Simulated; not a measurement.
# Co6W2, PBE: a self-consistent calculation at fixed positions

Program: an electronic-structure code (development build), plane waves with its own PAW datasets. The cell is strained, with displaced atoms. It was generated, and needn't be a real material.

## Input

Lengths are in Å, energies in eV and positions fractional. Keys for the starting density, mixing and convergence are left out.

```yaml
crystal:
  lattice:
    - [2.561783, 4.45079, 0.040269]
    - [-2.608215, 4.477598, 0.039938]
    - [0.000266, 0.037263, 4.15525]
  atoms:
    - { symbol: Co, position: [0.831043, 0.82712, 0.211042] }
    - { symbol: Co, position: [0.169572, 0.689829, 0.755355] }
    - { symbol: Co, position: [0.324801, 0.8628, 0.298374] }
    - { symbol: Co, position: [0.15643, 0.158304, 0.740479] }
    - { symbol: Co, position: [0.863982, 0.315018, 0.242675] }
    - { symbol: Co, position: [0.67363, 0.183787, 0.733424] }
    - { symbol: W, position: [0.330267, 0.344959, 0.247256] }
    - { symbol: W, position: [0.606561, 0.661859, 0.762738] }
kpoints:
  mp_grid: { grid: [4, 4, 4], shift: [0.5, 0.5, 0.5] }
magnetization:
  spin_polarized: false
scf:
  occupations: { method: fermi_dirac }
  lower_state_search: "off"
hamiltonian:
  pseudopotentials: { kind: paw }
  xc: pbe
basis:
  ecutwfc: 420
```

## Result

- Free energy: -51525.7882 eV per cell, -6440.7235 eV per atom (its zero depends on the PAW datasets)
- Energy extrapolated to zero smearing: -51525.6478 eV per cell
- Valence electrons: 130
- k-points at the start of the run: 32
- Spin: not polarised

Electrons near each atom are the smooth valence density's integral over a sphere (radii in Å: Co 1.39, W 1.40). The spheres may overlap, only waves up to 11 Å⁻¹ are summed, and the values aren't ionic charges.

| Atom | Electrons |
|---|---|
| Co 1 | 17.01 |
| Co 2 | 17.41 |
| Co 3 | 17.40 |
| Co 4 | 17.25 |
| Co 5 | 17.19 |
| Co 6 | 17.22 |
| W 7 | 12.62 |
| W 8 | 12.85 |

Long-wave Fourier components of the smooth valence density, as its integral over the cell times exp(-iG·r), in electrons:

| h k l | d, Å | Re | Im |
|---|---|---|---|
| 0 1 0 | 4.494 | 7.96 | -1.19 |
| 1 1 0 | 4.463 | 10.8 | -6.26 |
| 1 0 0 | 4.454 | 5.66 | -3.85 |
| 0 0 1 | 4.155 | -1.09 | 0.97 |
| 1 1 1 | 3.069 | -9.65 | 15.3 |
| 0 1 1 | 3.064 | 3.64 | 0.95 |
| 1 0 1 | 3.052 | 12.5 | 2.11 |
| 0 1 -1 | 3.037 | -9.24 | 2.96 |
| 1 0 -1 | 3.024 | -5.49 | 9.66 |
| 1 1 -1 | 3.014 | 3.19 | -5.00 |
| 1 2 0 | 2.591 | -11.9 | -4.70 |
| 1 -1 0 | 2.585 | -10.5 | 1.04 |
| 2 1 0 | 2.567 | -13.0 | -0.84 |
| 0 2 0 | 2.247 | -37.6 | 2.29 |

This state isn't known to be the ground state.
